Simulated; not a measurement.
# Fe5Sb4, a composed functional: a self-consistent calculation at fixed positions

Program: an electronic-structure code (development build), plane waves with its own PAW datasets. The cell is a known structure type with other elements put in, then strained and with its atoms displaced. It was generated, and needn't be a real material.

## Input

Lengths are in Å, energies in eV and positions fractional. Keys for the starting density, mixing and convergence are left out.

```yaml
crystal:
  lattice:
    - [0.009199, -0.007967, 3.418923]
    - [4.942858, -4.926729, 1.734262]
    - [4.940506, 4.933576, -1.707682]
  atoms:
    - { symbol: Fe, position: [0.976724, 0.000468, 0.981223] }
    - { symbol: Fe, position: [0.324312, 0.066061, 0.664718] }
    - { symbol: Fe, position: [0.348506, 0.306068, 0.052894] }
    - { symbol: Fe, position: [0.683503, 0.936804, 0.335943] }
    - { symbol: Fe, position: [0.600808, 0.701492, 0.943541] }
    - { symbol: Sb, position: [0.050536, 0.270982, 0.343388] }
    - { symbol: Sb, position: [0.293935, 0.665056, 0.259753] }
    - { symbol: Sb, position: [0.955419, 0.753149, 0.664391] }
    - { symbol: Sb, position: [0.721269, 0.348635, 0.753088] }
kpoints:
  mp_grid: { grid: [6, 3, 3], shift: [0.5, 0.0, 0.0] }
magnetization:
  spin_polarized: false
scf:
  occupations: { method: fermi_dirac }
  lower_state_search: "off"
hamiltonian:
  pseudopotentials: { kind: paw }
  xc: { exchange: r2scan, correlation: pbe }
basis:
  ecutwfc: 500
```

## Result

- Free energy: -48412.3043 eV per cell, -5379.1449 eV per atom (its zero depends on the PAW datasets)
- Energy extrapolated to zero smearing: -48411.9960 eV per cell
- Valence electrons: 140
- k-points at the start of the run: 27
- Spin: not polarised

Electrons near each atom are the smooth valence density's integral over a sphere (radii in Å: Fe 1.40, Sb 1.40). The spheres may overlap, only waves up to 11 Å⁻¹ are summed, and the values aren't ionic charges.

| Atom | Electrons |
|---|---|
| Fe 1 | 15.32 |
| Fe 2 | 15.56 |
| Fe 3 | 15.52 |
| Fe 4 | 15.53 |
| Fe 5 | 15.55 |
| Sb 6 | 13.12 |
| Sb 7 | 13.13 |
| Sb 8 | 13.19 |
| Sb 9 | 13.14 |

Long-wave Fourier components of the smooth valence density, as its integral over the cell times exp(-iG·r), in electrons:

| h k l | d, Å | Re | Im |
|---|---|---|---|
| 0 0 1 | 6.982 | 12.9 | 2.48 |
| 0 1 0 | 6.973 | 16.8 | 0.68 |
| 0 1 1 | 4.942 | -6.35 | 2.13 |
| 0 1 -1 | 4.926 | -7.26 | -2.58 |
| 0 0 2 | 3.491 | -8.89 | 5.44 |
| 0 2 0 | 3.486 | -17.7 | 4.25 |
| 1 1 0 | 3.236 | -5.69 | -0.14 |
| 1 1 -1 | 3.235 | 1.97 | -2.68 |
| 1 0 -1 | 3.226 | 2.16 | -1.04 |
| 1 0 0 | 3.225 | -1.32 | -0.82 |
| 0 1 2 | 3.126 | -0.95 | -0.28 |
| 0 2 1 | 3.123 | 0.18 | 1.74 |
| 0 1 -2 | 3.118 | 12.2 | -2.34 |
| 0 2 -1 | 3.115 | -8.84 | -1.57 |

This state isn't known to be the ground state.
